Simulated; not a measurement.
# Ag2Ga2Se4, PBE: a self-consistent calculation at fixed positions

Program: an electronic-structure code (development build), plane waves with its own PAW datasets. The cell is strained, with displaced atoms. It was generated, and needn't be a real material.

## Input

Lengths are in Å, energies in eV and positions fractional. Keys for the starting density, mixing and convergence are left out.

```yaml
crystal:
  lattice:
    - [-0.162828, 5.850528, -0.067241]
    - [5.93483, -0.162828, -0.127088]
    - [3.001748, 2.905091, -5.433353]
  atoms:
    - { symbol: Ag, position: [0.022298, 0.98358, 0.001321] }
    - { symbol: Ag, position: [0.718053, 0.238121, 0.516065] }
    - { symbol: Ga, position: [0.468135, 0.47119, 0.040523] }
    - { symbol: Ga, position: [0.261091, 0.763762, 0.497863] }
    - { symbol: Se, position: [0.369426, 0.388979, 0.745983] }
    - { symbol: Se, position: [0.563519, 0.080486, 0.286242] }
    - { symbol: Se, position: [0.839662, 0.888178, 0.742012] }
    - { symbol: Se, position: [0.171466, 0.618889, 0.233877] }
kpoints:
  mp_grid: { grid: [4, 4, 4], shift: [0.5, 0.5, 0.0] }
magnetization:
  spin_polarized: false
scf:
  occupations: { method: fermi_dirac }
  lower_state_search: "off"
hamiltonian:
  pseudopotentials: { kind: paw }
  xc: pbe
basis:
  ecutwfc: 420
```

## Result

- Free energy: -44624.0640 eV per cell, -5578.0080 eV per atom (its zero depends on the PAW datasets)
- Energy extrapolated to zero smearing: -44624.0637 eV per cell
- Valence electrons: 128
- k-points at the start of the run: 32
- Spin: not polarised

Electrons near each atom are the smooth valence density's integral over a sphere (radii in Å: Ag 1.40, Ga 1.40, Se 1.40). The spheres may overlap, only waves up to 11 Å⁻¹ are summed, and the values aren't ionic charges.

| Atom | Electrons |
|---|---|
| Ag 1 | 18.14 |
| Ag 2 | 18.27 |
| Ga 3 | 12.25 |
| Ga 4 | 12.59 |
| Se 5 | 15.23 |
| Se 6 | 15.53 |
| Se 7 | 15.16 |
| Se 8 | 15.27 |

Long-wave Fourier components of the smooth valence density, as the integral over the cell of the density times exp(-iG·r), in electrons:

| h k l | d, Å | Re | Im |
|---|---|---|---|
| 0 0 1 | 5.331 | -3.05 | -0.98 |
| 0 1 1 | 5.278 | 3.55 | 8.15 |
| 1 0 1 | 5.178 | 2.21 | -5.86 |
| 0 1 0 | 5.084 | 9.36 | -2.70 |
| 1 0 0 | 5.071 | -6.97 | -4.82 |
| 1 -1 0 | 4.281 | -0.24 | 2.78 |
| 1 1 1 | 4.048 | -0.85 | 0.94 |
| 1 -1 -1 | 3.361 | 48.2 | -42.0 |
| 1 -1 1 | 3.316 | 43.6 | 40.2 |
| 1 1 2 | 3.300 | 50.2 | -47.7 |
| 1 1 0 | 3.153 | 38.2 | 47.0 |
| 0 1 2 | 3.109 | 6.75 | 3.33 |
| 1 0 2 | 3.070 | 6.02 | 3.24 |
| 1 0 -1 | 3.004 | 18.4 | -14.0 |

This state isn't known to be the ground state.
